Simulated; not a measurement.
# B4Ir6Y2, PBE: a self-consistent calculation at fixed positions

Program: an electronic-structure code (development build), plane waves with its own PAW datasets. The cell is a crystal's, with a point defect. It was generated, and needn't be a real material.

## Input

Lengths are in Å, energies in eV and positions fractional. Keys for the starting density, mixing and convergence are left out.

```yaml
crystal:
  lattice:
    - [2.71012, 4.645632, -0.011397]
    - [2.628057, -4.598201, 0.024214]
    - [0.025765, 0.023844, -6.103867]
  atoms:
    - { symbol: B, position: [0.328228, 0.662788, 0.001038] }
    - { symbol: B, position: [0.336923, 0.666987, 0.492005] }
    - { symbol: Ir, position: [0.668209, 0.33441, 0.001946] }
    - { symbol: B, position: [0.66822, 0.340317, 0.495813] }
    - { symbol: "Y", position: [0.993495, 0.008745, 0.005082] }
    - { symbol: "Y", position: [0.993435, 0.006763, 0.501227] }
    - { symbol: Ir, position: [0.505006, 0.002419, 0.242497] }
    - { symbol: Ir, position: [0.513148, 0.002191, 0.7455] }
    - { symbol: B, position: [0.002711, 0.503768, 0.250274] }
    - { symbol: Ir, position: [0.988185, 0.481569, 0.752275] }
    - { symbol: Ir, position: [0.510293, 0.506947, 0.251343] }
    - { symbol: Ir, position: [0.502337, 0.502373, 0.750189] }
kpoints:
  mp_grid: { grid: [4, 4, 3], shift: [0.0, 0.0, 0.0] }
magnetization:
  spin_polarized: false
scf:
  occupations: { method: fermi_dirac }
  lower_state_search: "off"
hamiltonian:
  pseudopotentials: { kind: paw }
  xc: pbe
basis:
  ecutwfc: 420
```

## Result

- Free energy: -79924.7741 eV per cell, -6660.3978 eV per atom (its zero depends on the PAW datasets)
- Energy extrapolated to zero smearing: -79924.6583 eV per cell
- Valence electrons: 136
- k-points at the start of the run: 26
- Spin: not polarised

Electrons near each atom are the smooth valence density's integral over a sphere (radii in Å: B 1.15, Ir 1.40, Y 1.40). The spheres may overlap, only waves up to 11 Å⁻¹ are summed, and the values aren't ionic charges.

| Atom | Electrons |
|---|---|
| B 1 | 3.25 |
| B 2 | 3.20 |
| Ir 3 | 18.50 |
| B 4 | 3.29 |
| Y 5 | 9.12 |
| Y 6 | 9.05 |
| Ir 7 | 16.93 |
| Ir 8 | 16.90 |
| B 9 | 2.63 |
| Ir 10 | 16.95 |
| Ir 11 | 16.90 |
| Ir 12 | 16.88 |

Long-wave Fourier components of the smooth valence density, as its integral over the cell times exp(-iG·r), in electrons:

| h k l | d, Å | Re | Im |
|---|---|---|---|
| 0 0 1 | 6.104 | 12.7 | 11.8 |
| 1 0 0 | 4.658 | -32.4 | 14.0 |
| 1 -1 0 | 4.621 | -9.88 | -6.87 |
| 0 1 0 | 4.587 | -10.0 | -11.5 |
| 1 0 1 | 3.713 | -5.64 | 18.7 |
| 1 -1 1 | 3.698 | -7.09 | -18.6 |
| 1 0 -1 | 3.693 | -3.97 | -1.42 |
| 0 1 -1 | 3.671 | -6.56 | 1.19 |
| 1 -1 -1 | 3.671 | -4.16 | 1.49 |
| 0 1 1 | 3.663 | -3.24 | -18.6 |
| 0 0 2 | 3.052 | -26.8 | -1.52 |
| 2 -1 0 | 2.689 | 11.1 | -0.03 |
| 1 1 0 | 2.669 | 11.3 | -1.82 |
| 1 -2 0 | 2.648 | -4.45 | 0.18 |

This state isn't known to be the ground state.
